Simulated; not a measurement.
# F6CdSn, a composed functional: a self-consistent calculation at fixed positions

Program: an electronic-structure code (development build), plane waves with its own PAW datasets. The cell is strained, with displaced atoms. It was generated, and needn't be a real material.

## Input

Lengths are in Å, energies in eV and positions fractional. Keys for the starting density, mixing and convergence are left out.

```yaml
crystal:
  lattice:
    - [5.497517, -0.105634, 0.035797]
    - [-2.840241, 4.733907, -0.044395]
    - [0.093141, -3.148204, 4.823081]
  atoms:
    - { symbol: F, position: [0.418998, 0.244977, 0.246023] }
    - { symbol: F, position: [0.004495, 0.406769, 0.246471] }
    - { symbol: F, position: [0.78255, 0.828739, 0.217242] }
    - { symbol: F, position: [0.553046, 0.757755, 0.736647] }
    - { symbol: F, position: [0.007193, 0.602142, 0.754466] }
    - { symbol: F, position: [0.212417, 0.185133, 0.732931] }
    - { symbol: Cd, position: [0.501361, 0.999741, 0.52655] }
    - { symbol: Sn, position: [0.015306, 0.020939, 0.983635] }
kpoints:
  mp_grid: { grid: [4, 5, 4], shift: [0.5, 0.0, 0.0] }
magnetization:
  spin_polarized: false
scf:
  occupations: { method: methfessel_paxton, width: 0.0338 }
  lower_state_search: "off"
hamiltonian:
  pseudopotentials: { kind: paw }
  xc: { exchange: r2scan, correlation: pbe }
basis:
  ecutwfc: 500
```

## Result

- Free energy: -19166.6697 eV per cell, -2395.8337 eV per atom (its zero depends on the PAW datasets)
- Energy extrapolated to zero smearing: -19166.6697 eV per cell
- Valence electrons: 76
- k-points at the start of the run: 40
- Spin: not polarised

Electrons near each atom are the smooth valence density's integral over a sphere (radii in Å: F 0.96, Cd 1.40, Sn 1.40). The spheres may overlap, only waves up to 11 Å⁻¹ are summed, and the values aren't ionic charges.

| Atom | Electrons |
|---|---|
| F 1 | 6.71 |
| F 2 | 6.74 |
| F 3 | 6.71 |
| F 4 | 6.68 |
| F 5 | 6.72 |
| F 6 | 6.72 |
| Cd 7 | 18.21 |
| Sn 8 | 12.36 |

Long-wave Fourier components of the smooth valence density, as its integral over the cell times exp(-iG·r), in electrons:

| h k l | d, Å | Re | Im |
|---|---|---|---|
| 0 0 1 | 4.805 | -5.22 | 3.82 |
| 1 -1 0 | 4.548 | 0.74 | 1.81 |
| 0 1 -1 | 4.464 | 2.88 | -3.80 |
| 1 0 0 | 4.441 | -2.09 | -2.25 |
| 1 -1 1 | 4.038 | 23.4 | -2.58 |
| 0 1 0 | 3.905 | 20.5 | -1.13 |
| 1 0 -1 | 3.903 | 18.2 | 2.40 |
| 0 1 -2 | 2.870 | 22.4 | 3.66 |
| 1 -1 -1 | 2.863 | 22.1 | 2.17 |
| 1 0 1 | 2.858 | 27.2 | -1.02 |
| 1 -2 1 | 2.758 | 5.57 | -1.90 |
| 2 -1 0 | 2.747 | 3.92 | -1.70 |
| 1 1 -1 | 2.668 | 9.15 | 0.28 |
| 1 -1 2 | 2.493 | -7.83 | 1.54 |

This state isn't known to be the ground state.
